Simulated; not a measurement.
# Sr3As3Na3, a composed functional: a self-consistent calculation at fixed positions

Program: an electronic-structure code (development build), plane waves with its own PAW datasets. The cell is a slab in vacuum. It was generated, and needn't be a real material.

## Input

Lengths are in Å, energies in eV and positions fractional. Keys for the starting density, mixing and convergence are left out.

```yaml
crystal:
  lattice:
    - [7.718146, 0.0, 0.0]
    - [-0.002279, -4.496699, 0.0]
    - [0.0, 0.0, 22.23998151]
  atoms:
    - { symbol: Sr, position: [0.874596, 0.535077, 0.48654304] }
    - { symbol: Sr, position: [0.511409, 0.498577, 0.38219456] }
    - { symbol: Sr, position: [0.375795, 0.534374, 0.54712654] }
    - { symbol: As, position: [0.051275, 0.493562, 0.39653127] }
    - { symbol: As, position: [0.544368, 0.001075, 0.47652138] }
    - { symbol: As, position: [0.100441, 0.97772, 0.57961387] }
    - { symbol: Na, position: [0.69778, 0.042484, 0.61780544] }
    - { symbol: Na, position: [0.7971, 0.965898, 0.3856715] }
    - { symbol: Na, position: [0.154545, 0.992728, 0.45529424] }
kpoints:
  mp_grid: { grid: [3, 4, 1], shift: [0.0, 0.5, 0.0] }
magnetization:
  spin_polarized: false
scf:
  occupations: { method: fermi_dirac, width: 0.0217 }
  lower_state_search: "off"
hamiltonian:
  pseudopotentials: { kind: paw }
  xc: { exchange: r2scan, correlation: pbe }
efield:
  axis: 3
  dipole_correction: true
basis:
  ecutwfc: 500
```

## Result

- Free energy: -29724.7879 eV per cell, -3302.7542 eV per atom (its zero depends on the PAW datasets)
- Energy extrapolated to zero smearing: -29724.7863 eV per cell
- Valence electrons: 102
- k-points at the start of the run: 6
- Spin: not polarised

Electrons near each atom are the smooth valence density's integral over a sphere (radii in Å: Sr 1.40, As 1.40, Na 1.40). The spheres may overlap, only waves up to 11 Å⁻¹ are summed, and the values aren't ionic charges.

| Atom | Electrons |
|---|---|
| Sr 1 | 8.27 |
| Sr 2 | 8.01 |
| Sr 3 | 8.05 |
| As 4 | 14.23 |
| As 5 | 14.19 |
| As 6 | 13.93 |
| Na 7 | 8.15 |
| Na 8 | 8.40 |
| Na 9 | 8.50 |

Long-wave Fourier components of the smooth valence density, as its integral over the cell times exp(-iG·r), in electrons:

| h k l | d, Å | Re | Im |
|---|---|---|---|
| 0 0 1 | 22.240 | -88.0 | -11.0 |
| 0 0 2 | 11.120 | 52.9 | 16.3 |
| 1 0 0 | 7.718 | 7.98 | 0.31 |
| 0 0 3 | 7.413 | -13.0 | -14.0 |
| 1 0 1 | 7.292 | -3.47 | -0.79 |
| 1 0 -1 | 7.292 | -8.59 | 3.32 |
| 1 0 2 | 6.340 | -4.23 | -1.69 |
| 1 0 -2 | 6.340 | 5.65 | -7.68 |
| 0 0 4 | 5.560 | -15.3 | 7.08 |
| 1 0 3 | 5.346 | 13.3 | 4.73 |
| 1 0 -3 | 5.346 | -0.32 | 9.08 |
| 1 0 4 | 4.511 | -21.0 | -5.39 |
| 1 0 -4 | 4.511 | -5.72 | -4.78 |
| 0 1 0 | 4.497 | 15.2 | 3.98 |

This state isn't known to be the ground state.
